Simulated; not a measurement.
# Rb4Ca4W12, revPBE: a self-consistent calculation at fixed positions

Program: an electronic-structure code (development build), plane waves with its own PAW datasets. The cell is disordered. It was generated, and needn't be a real material.

## Input

Lengths are in Å, energies in eV and positions fractional. Keys for the starting density, mixing and convergence are left out.

```yaml
crystal:
  lattice:
    - [7.133809, -1.014048, -0.36422]
    - [-0.142357, 8.724803, -0.255905]
    - [-0.70568, -1.005545, 8.895924]
  atoms:
    - { symbol: Rb, position: [0.79055, 0.644628, 0.23227], spin: 0.0 }
    - { symbol: Rb, position: [0.960912, 0.28679, 0.090826], spin: 0.0 }
    - { symbol: Rb, position: [0.112876, 0.01909, 0.313228], spin: 0.0 }
    - { symbol: Rb, position: [0.623055, 0.137332, 0.536633], spin: 0.0 }
    - { symbol: Ca, position: [0.272396, 0.936377, 0.987743], spin: 0.0 }
    - { symbol: Ca, position: [0.437605, 0.801058, 0.322633], spin: 0.0 }
    - { symbol: Ca, position: [0.030524, 0.353623, 0.486359], spin: 0.0 }
    - { symbol: Ca, position: [0.697853, 0.467297, 0.877356], spin: 0.0 }
    - { symbol: W, position: [0.458464, 0.456669, 0.565371], spin: 1.0 }
    - { symbol: W, position: [0.150281, 0.117775, 0.668456], spin: -1.0 }
    - { symbol: W, position: [0.861517, 0.883006, 0.995947], spin: 1.0 }
    - { symbol: W, position: [0.613262, 0.069485, 0.870977], spin: -1.0 }
    - { symbol: W, position: [0.495593, 0.342453, 0.261323], spin: 1.0 }
    - { symbol: W, position: [0.355523, 0.277274, 0.947939], spin: -1.0 }
    - { symbol: W, position: [0.637287, 0.046621, 0.184884], spin: 1.0 }
    - { symbol: W, position: [0.903722, 0.697437, 0.721028], spin: -1.0 }
    - { symbol: W, position: [0.55262, 0.797325, 0.642459], spin: 1.0 }
    - { symbol: W, position: [0.141567, 0.69395, 0.494197], spin: -1.0 }
    - { symbol: W, position: [0.358954, 0.614008, 0.832376], spin: 1.0 }
    - { symbol: W, position: [0.155132, 0.630443, 0.076999], spin: -1.0 }
kpoints:
  mp_grid: { grid: [3, 2, 2], shift: [0.0, 0.0, 0.5] }
magnetization:
  spin_polarized: true
scf:
  occupations: { method: fermi_dirac }
hamiltonian:
  pseudopotentials: { kind: paw }
  xc: revpbe
basis:
  ecutwfc: 420
```

## Result

- Free energy: -145051.1308 eV per cell, -7252.5565 eV per atom (its zero depends on the PAW datasets)
- Energy extrapolated to zero smearing: -145050.7482 eV per cell
- Valence electrons: 244
- k-points at the start of the run: 6
- Spin: collinear

Electrons near each atom are the smooth valence density's integral over a sphere (radii in Å: Rb 1.40, Ca 1.40, W 1.40). The spheres may overlap, only waves up to 11 Å⁻¹ are summed, and the values aren't ionic charges. The spin moments are the program's own, from other spheres that don't overlap.

| Atom | Electrons | Spin moment, μB |
|---|---|---|
| Rb 1 | 7.59 | 0.01 |
| Rb 2 | 7.59 | -0.02 |
| Rb 3 | 7.59 | 0.02 |
| Rb 4 | 7.59 | 0.00 |
| Ca 5 | 8.71 | 0.04 |
| Ca 6 | 8.72 | 0.04 |
| Ca 7 | 8.53 | -0.02 |
| Ca 8 | 8.62 | 0.01 |
| W 9 | 12.08 | 0.47 |
| W 10 | 11.97 | -2.14 |
| W 11 | 12.15 | 0.99 |
| W 12 | 12.20 | -0.62 |
| W 13 | 12.07 | -1.09 |
| W 14 | 12.13 | 0.82 |
| W 15 | 12.24 | 0.69 |
| W 16 | 12.03 | -0.03 |
| W 17 | 12.17 | 0.00 |
| W 18 | 12.08 | 1.12 |
| W 19 | 12.05 | -0.10 |
| W 20 | 12.13 | -1.29 |

Long-wave Fourier components of the smooth valence density, as its integral over the cell times exp(-iG·r), in electrons:

| h k l | d, Å | Re | Im |
|---|---|---|---|
| 0 0 1 | 8.809 | 13.9 | 13.2 |
| 0 1 0 | 8.513 | 1.30 | 12.9 |
| 1 0 0 | 7.061 | -22.7 | -10.7 |
| 0 1 -1 | 6.679 | 23.6 | 2.25 |
| 1 -1 0 | 5.967 | -1.28 | -2.01 |
| 1 0 -1 | 5.918 | -2.15 | 13.1 |
| 0 1 1 | 5.684 | 3.15 | -9.13 |
| 1 0 1 | 5.175 | 2.62 | 3.79 |
| 1 1 0 | 5.023 | 0.49 | 28.2 |
| 1 -1 -1 | 4.948 | 0.10 | -23.4 |
| 1 -1 1 | 4.933 | -4.91 | 9.27 |
| 1 1 -1 | 4.775 | -10.9 | 25.2 |
| 0 0 2 | 4.404 | 9.46 | -7.47 |
| 0 2 0 | 4.256 | -9.29 | -13.3 |

This state isn't known to be the ground state.
